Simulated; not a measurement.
# Hg8, a composed functional: a self-consistent calculation at fixed positions

Program: an electronic-structure code (development build), plane waves with its own PAW datasets. The cell is a slab in vacuum. It was generated, and needn't be a real material.

## Input

Lengths are in Å, energies in eV and positions fractional. Keys for the starting density, mixing and convergence are left out.

```yaml
crystal:
  lattice:
    - [4.613653, 0.0, 0.0]
    - [0.093864, -10.246051, 0.0]
    - [0.0, 0.0, 20.27025148]
  atoms:
    - { symbol: Hg, position: [0.512022, 0.908616, 0.42058546] }
    - { symbol: Hg, position: [0.500389, 0.491837, 0.51613807] }
    - { symbol: Hg, position: [0.551797, 0.20597, 0.47905491] }
    - { symbol: Hg, position: [0.472387, 0.798086, 0.58066628] }
    - { symbol: Hg, position: [0.020032, 0.400038, 0.41933372] }
    - { symbol: Hg, position: [0.950317, 0.009622, 0.51875797] }
    - { symbol: Hg, position: [0.988582, 0.689669, 0.46764637] }
    - { symbol: Hg, position: [0.996338, 0.295945, 0.56237761] }
kpoints:
  mp_grid: { grid: [4, 2, 1], shift: [0.0, 0.0, 0.0] }
magnetization:
  spin_polarized: false
scf:
  occupations: { method: fermi_dirac }
  lower_state_search: "off"
hamiltonian:
  pseudopotentials: { kind: paw }
  xc: { exchange: r2scan, correlation: pbe }
efield:
  axis: 3
  dipole_correction: true
basis:
  ecutwfc: 500
```

## Result

- Free energy: -110605.3029 eV per cell, -13825.6629 eV per atom (its zero depends on the PAW datasets)
- Energy extrapolated to zero smearing: -110605.2934 eV per cell
- Valence electrons: 160
- k-points at the start of the run: 6
- Spin: not polarised

Electrons near each atom are the smooth valence density's integral over a sphere (radii in Å: Hg 1.40). The spheres may overlap, only waves up to 11 Å⁻¹ are summed, and the values aren't ionic charges.

| Atom | Electrons |
|---|---|
| Hg 1 | 18.51 |
| Hg 2 | 18.55 |
| Hg 3 | 18.60 |
| Hg 4 | 18.49 |
| Hg 5 | 18.53 |
| Hg 6 | 18.56 |
| Hg 7 | 18.52 |
| Hg 8 | 18.57 |

Long-wave Fourier components of the smooth valence density, as its integral over the cell times exp(-iG·r), in electrons:

| h k l | d, Å | Re | Im |
|---|---|---|---|
| 0 0 1 | 20.270 | -148 | -4.17 |
| 0 1 0 | 10.246 | -1.02 | -3.66 |
| 0 0 2 | 10.135 | 117 | 6.78 |
| 0 1 1 | 9.144 | 0.33 | 6.09 |
| 0 1 -1 | 9.144 | 2.18 | 3.02 |
| 0 1 2 | 7.205 | -1.21 | -9.36 |
| 0 1 -2 | 7.205 | -2.47 | -4.27 |
| 0 0 3 | 6.757 | -75.7 | -6.97 |
| 0 1 3 | 5.641 | 3.90 | 12.1 |
| 0 1 -3 | 5.641 | 0.98 | 6.62 |
| 0 2 0 | 5.123 | -8.92 | 29.3 |
| 0 0 4 | 5.068 | 34.7 | 4.88 |
| 0 2 1 | 4.967 | 10.8 | -33.4 |
| 0 2 -1 | 4.967 | 3.87 | -13.8 |

This state isn't known to be the ground state.
